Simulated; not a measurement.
# S2KCr, a composed functional: a self-consistent calculation at fixed positions

Program: an electronic-structure code (development build), plane waves with its own PAW datasets. The cell is disordered. It was generated, and needn't be a real material.

## Input

Lengths are in Å, energies in eV and positions fractional. Keys for the starting density, mixing and convergence are left out.

```yaml
crystal:
  lattice:
    - [5.197565, -0.356847, 0.072381]
    - [0.229008, 4.35182, -0.463666]
    - [-0.417162, -0.120867, 3.563256]
  atoms:
    - { symbol: S, position: [0.926033, 0.205106, 0.17324] }
    - { symbol: S, position: [0.612363, 0.669432, 0.46092] }
    - { symbol: K, position: [0.129781, 0.664955, 0.781601] }
    - { symbol: Cr, position: [0.418001, 0.153168, 0.359842] }
kpoints:
  mp_grid: { grid: [4, 4, 5], shift: [0.0, 0.5, 0.0] }
magnetization:
  spin_polarized: false
scf:
  occupations: { method: fermi_dirac, width: 0.0883 }
  lower_state_search: "off"
hamiltonian:
  pseudopotentials: { kind: paw }
  xc:
    exchange: { pbe: { weight: 1.0, kappa: 0.975, mu: 0.1302 } }
    correlation: pbe
basis:
  ecutwfc: 420
```

## Result

- Free energy: -6630.0490 eV per cell, -1657.5123 eV per atom (its zero depends on the PAW datasets)
- Energy extrapolated to zero smearing: -6629.9642 eV per cell
- Valence electrons: 35
- k-points at the start of the run: 40
- Spin: not polarised

Electrons near each atom are the smooth valence density's integral over a sphere (radii in Å: S 1.32, K 1.40, Cr 1.40). The spheres may overlap, only waves up to 11 Å⁻¹ are summed, and the values aren't ionic charges.

| Atom | Electrons |
|---|---|
| S 1 | 5.15 |
| S 2 | 5.23 |
| K 3 | 8.05 |
| Cr 4 | 12.97 |

Long-wave Fourier components of the smooth valence density, as its integral over the cell times exp(-iG·r), in electrons:

| h k l | d, Å | Re | Im |
|---|---|---|---|
| 1 0 0 | 5.182 | -4.82 | -6.05 |
| 0 1 0 | 4.334 | 2.22 | -3.91 |
| 0 0 1 | 3.533 | -7.02 | -5.90 |
| 1 -1 0 | 3.379 | -3.97 | -6.91 |
| 1 1 0 | 3.273 | -5.89 | 4.31 |
| 1 0 -1 | 3.071 | 7.49 | -7.03 |
| 0 1 -1 | 2.960 | 9.31 | 9.25 |
| 1 0 1 | 2.788 | 9.33 | 8.93 |
| 1 1 -1 | 2.645 | 9.25 | -6.33 |
| 2 0 0 | 2.591 | 5.66 | 2.54 |
| 0 1 1 | 2.560 | -12.4 | -3.36 |
| 1 -1 1 | 2.501 | -5.73 | 1.63 |
| 1 -1 -1 | 2.386 | 1.89 | 8.27 |
| 2 -1 0 | 2.256 | -7.98 | 10.3 |

This state isn't known to be the ground state.
